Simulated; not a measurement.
# Cu4S8Sm4, PBE: a self-consistent calculation at fixed positions

Program: an electronic-structure code (development build), plane waves with its own PAW datasets. The cell is strained, with displaced atoms. It was generated, and needn't be a real material.

## Input

Lengths are in Å, energies in eV and positions fractional. Keys for the starting density, mixing and convergence are left out.

```yaml
crystal:
  lattice:
    - [6.405205, 0.03688, -0.020622]
    - [0.040504, 7.185856, 0.046676]
    - [-1.002015, 0.0384, 6.733708]
  atoms:
    - { symbol: Cu, position: [0.404259, 0.131247, 0.445203] }
    - { symbol: Cu, position: [0.597553, 0.675303, 0.06334] }
    - { symbol: Cu, position: [0.581418, 0.827336, 0.575532] }
    - { symbol: Cu, position: [0.388455, 0.352694, 0.929763] }
    - { symbol: S, position: [0.438394, 0.649172, 0.737482] }
    - { symbol: S, position: [0.583739, 0.165596, 0.786247] }
    - { symbol: S, position: [0.608551, 0.380736, 0.30605] }
    - { symbol: S, position: [0.430492, 0.869302, 0.229029] }
    - { symbol: S, position: [0.076926, 0.265244, 0.494335] }
    - { symbol: S, position: [0.949962, 0.730627, 0.012844] }
    - { symbol: S, position: [0.891689, 0.804597, 0.503115] }
    - { symbol: S, position: [0.083389, 0.272184, 0.942668] }
    - { symbol: Sm, position: [0.797865, 0.058921, 0.207171] }
    - { symbol: Sm, position: [0.128263, 0.531187, 0.322603] }
    - { symbol: Sm, position: [0.154703, 0.939409, 0.788453] }
    - { symbol: Sm, position: [0.782039, 0.454582, 0.73317] }
kpoints:
  mp_grid: { grid: [3, 3, 3], shift: [0.0, 0.5, 0.5] }
magnetization:
  spin_polarized: false
scf:
  occupations: { method: fermi_dirac }
  lower_state_search: "off"
hamiltonian:
  pseudopotentials: { kind: paw }
  xc: pbe
basis:
  ecutwfc: 420
```

## Result

- Free energy: -66695.4184 eV per cell, -4168.4636 eV per atom (its zero depends on the PAW datasets)
- Energy extrapolated to zero smearing: -66693.8817 eV per cell
- Valence electrons: 188
- k-points at the start of the run: 14
- Spin: not polarised

Electrons near each atom are the smooth valence density's integral over a sphere (radii in Å: Cu 1.40, S 1.32, Sm 1.40). The spheres may overlap, only waves up to 11 Å⁻¹ are summed, and the values aren't ionic charges.

| Atom | Electrons |
|---|---|
| Cu 1 | 18.55 |
| Cu 2 | 18.72 |
| Cu 3 | 19.15 |
| Cu 4 | 18.91 |
| S 5 | 5.75 |
| S 6 | 5.52 |
| S 7 | 5.31 |
| S 8 | 5.47 |
| S 9 | 5.59 |
| S 10 | 5.49 |
| S 11 | 5.59 |
| S 12 | 5.63 |
| Sm 13 | 13.71 |
| Sm 14 | 13.88 |
| Sm 15 | 13.77 |
| Sm 16 | 13.90 |

Long-wave Fourier components of the smooth valence density, as the integral over the cell of the density times exp(-iG·r), in electrons:

| h k l | d, Å | Re | Im |
|---|---|---|---|
| 0 1 0 | 7.185 | -0.30 | 2.96 |
| 0 0 1 | 6.730 | -1.32 | 5.80 |
| 1 0 0 | 6.332 | -34.4 | 4.23 |
| 1 0 -1 | 5.003 | -2.69 | 5.84 |
| 0 1 1 | 4.944 | -22.2 | -2.92 |
| 0 1 -1 | 4.880 | -21.6 | 3.23 |
| 1 1 0 | 4.782 | -23.7 | -5.21 |
| 1 -1 0 | 4.720 | 17.4 | 1.71 |
| 1 0 1 | 4.300 | 4.42 | -1.72 |
| 1 1 -1 | 4.107 | 6.66 | -5.56 |
| 1 -1 -1 | 4.104 | 7.34 | -7.68 |
| 1 1 1 | 3.718 | 47.6 | 10.7 |
| 1 -1 1 | 3.662 | 50.0 | 10.7 |
| 0 2 0 | 3.592 | -6.54 | 5.15 |

This state isn't known to be the ground state. Spin polarisation was switched off, and a magnetic state may lie much lower.
